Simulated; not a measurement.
# Sr2InTaO6, PBE: a self-consistent calculation at fixed positions

Program: an electronic-structure code (development build), plane waves with its own PAW datasets. The cell matches entry 1544360 of the Crystallography Open Database, at 0.988 times its volume per atom.

## Input

Lengths are in Å, energies in eV and positions fractional. Keys for the starting density, mixing and convergence are left out.

```yaml
crystal:
  lattice:
    - [-2.883282, 2.876698, 4.062329]
    - [2.870512, -2.876698, 4.062329]
    - [2.883282, 2.876698, -4.062329]
  atoms:
    - { symbol: Sr, position: [0.249, 0.751, 0.502] }
    - { symbol: Sr, position: [0.751, 0.249, 0.498] }
    - { symbol: In, position: [0.0, 0.0, 0.0] }
    - { symbol: Ta, position: [0.5, 0.5, 0.0] }
    - { symbol: O, position: [0.251, 0.288, 0.037] }
    - { symbol: O, position: [0.749, 0.712, 0.963] }
    - { symbol: O, position: [0.2023, 0.2323, 0.502] }
    - { symbol: O, position: [0.2697, 0.7677, 0.97] }
    - { symbol: O, position: [0.7977, 0.7677, 0.498] }
    - { symbol: O, position: [0.7303, 0.2323, 0.03] }
kpoints:
  mp_grid: { grid: [4, 4, 5], shift: [0.5, 0.5, 0.5] }
magnetization:
  spin_polarized: false
scf:
  occupations: { method: fermi_dirac }
  lower_state_search: "off"
hamiltonian:
  pseudopotentials: { kind: paw }
  xc: pbe
basis:
  ecutwfc: 420
```

## Result

- Free energy: -26033.9257 eV per cell, -2603.3926 eV per atom (its zero depends on the PAW datasets)
- Energy extrapolated to zero smearing: -26033.9257 eV per cell
- Valence electrons: 82
- k-points at the start of the run: 40
- Spin: not polarised

Electrons near each atom are the smooth valence density's integral over a sphere (radii in Å: Sr 1.40, In 1.40, Ta 1.40, O 0.95). The spheres may overlap, only waves up to 11 Å⁻¹ are summed, and the values aren't ionic charges.

| Atom | Electrons |
|---|---|
| Sr 1 | 8.03 |
| Sr 2 | 8.03 |
| In 3 | 12.13 |
| Ta 4 | 11.56 |
| O 5 | 5.74 |
| O 6 | 5.74 |
| O 7 | 5.74 |
| O 8 | 5.74 |
| O 9 | 5.74 |
| O 10 | 5.74 |

Long-wave Fourier components of the smooth valence density, as the integral over the cell of the density times exp(-iG·r), in electrons:

| h k l | d, Å | Re | Im |
|---|---|---|---|
| 1 0 -1 | 4.699 | -3.89 | 0.00 |
| 0 1 -1 | 4.695 | 2.60 | 0.00 |
| 1 0 0 | 4.695 | 2.60 | 0.00 |
| 0 1 0 | 4.692 | 0.61 | 0.00 |
| 1 -1 0 | 4.068 | 15.3 | 0.00 |
| 0 0 1 | 4.068 | 15.3 | 0.00 |
| 1 1 -1 | 4.062 | 13.9 | 0.00 |
| 1 -1 -1 | 2.877 | 12.7 | 0.00 |
| 1 -1 1 | 2.877 | 13.6 | 0.00 |
| 2 0 -1 | 2.876 | 12.8 | 0.00 |
| 1 1 -2 | 2.876 | 12.8 | 0.00 |
| 0 2 -1 | 2.873 | 14.1 | 0.00 |
| 1 1 0 | 2.873 | 14.1 | 0.00 |
| 2 -1 -1 | 2.454 | 3.75 | 0.00 |

This state isn't known to be the ground state.
